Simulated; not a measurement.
# B3La3Pt6, r2SCAN: a self-consistent calculation at fixed positions

Program: an electronic-structure code (development build), plane waves with its own PAW datasets. The cell is a slab in vacuum. It was generated, and needn't be a real material.

## Input

Lengths are in Å, energies in eV and positions fractional. Keys for the starting density, mixing and convergence are left out.

```yaml
crystal:
  lattice:
    - [5.600507, 0.0, 0.0]
    - [-0.032189, -7.934436, 0.0]
    - [0.0, 0.0, 20.84528265]
  atoms:
    - { symbol: B, position: [0.204889, 0.518265, 0.5212765] }
    - { symbol: B, position: [0.465418, 0.835192, 0.4123808] }
    - { symbol: B, position: [0.954773, 0.161102, 0.41419475] }
    - { symbol: La, position: [0.195543, 0.003484, 0.52337064] }
    - { symbol: La, position: [0.435823, 0.347254, 0.40776612] }
    - { symbol: La, position: [0.956762, 0.655077, 0.41047182] }
    - { symbol: Pt, position: [0.709363, 0.997477, 0.59223388] }
    - { symbol: Pt, position: [0.481037, 0.342049, 0.57067963] }
    - { symbol: Pt, position: [0.468589, 0.672653, 0.49135966] }
    - { symbol: Pt, position: [0.705189, 0.995131, 0.45147826] }
    - { symbol: Pt, position: [0.943106, 0.325465, 0.49665655] }
    - { symbol: Pt, position: [0.973831, 0.671487, 0.56167686] }
kpoints:
  mp_grid: { grid: [3, 3, 1], shift: [0.0, 0.5, 0.0] }
magnetization:
  spin_polarized: false
scf:
  occupations: { method: fermi_dirac }
  lower_state_search: "off"
hamiltonian:
  pseudopotentials: { kind: paw }
  xc: r2scan
efield:
  axis: 3
  dipole_correction: true
basis:
  ecutwfc: 500
```

## Result

- Free energy: -94483.0883 eV per cell, -7873.5907 eV per atom (its zero depends on the PAW datasets)
- Energy extrapolated to zero smearing: -94482.9647 eV per cell
- Valence electrons: 150
- k-points at the start of the run: 5
- Spin: not polarised

Electrons near each atom are the smooth valence density's integral over a sphere (radii in Å: B 1.15, La 1.40, Pt 1.40). The spheres may overlap, only waves up to 11 Å⁻¹ are summed, and the values aren't ionic charges.

| Atom | Electrons |
|---|---|
| B 1 | 3.19 |
| B 2 | 2.74 |
| B 3 | 2.63 |
| La 4 | 8.19 |
| La 5 | 8.11 |
| La 6 | 8.14 |
| Pt 7 | 16.75 |
| Pt 8 | 16.74 |
| Pt 9 | 17.17 |
| Pt 10 | 17.20 |
| Pt 11 | 17.03 |
| Pt 12 | 16.98 |

Long-wave Fourier components of the smooth valence density, as the integral over the cell of the density times exp(-iG·r), in electrons:

| h k l | d, Å | Re | Im |
|---|---|---|---|
| 0 0 1 | 20.845 | -137 | 4.86 |
| 0 0 2 | 10.423 | 102 | -9.40 |
| 0 1 0 | 7.934 | 0.02 | 1.60 |
| 0 1 1 | 7.415 | 1.81 | 0.85 |
| 0 1 -1 | 7.415 | -0.02 | -4.44 |
| 0 0 3 | 6.948 | -57.5 | 12.4 |
| 0 1 2 | 6.313 | -4.88 | -0.14 |
| 0 1 -2 | 6.313 | -1.82 | 4.62 |
| 1 0 0 | 5.601 | -5.36 | 22.3 |
| 1 0 1 | 5.409 | 1.08 | -20.1 |
| 1 0 -1 | 5.409 | 7.21 | -18.6 |
| 0 1 3 | 5.227 | 8.13 | -4.41 |
| 0 1 -3 | 5.227 | 4.85 | -0.82 |
| 0 0 4 | 5.211 | 17.9 | -12.4 |

This state isn't known to be the ground state.
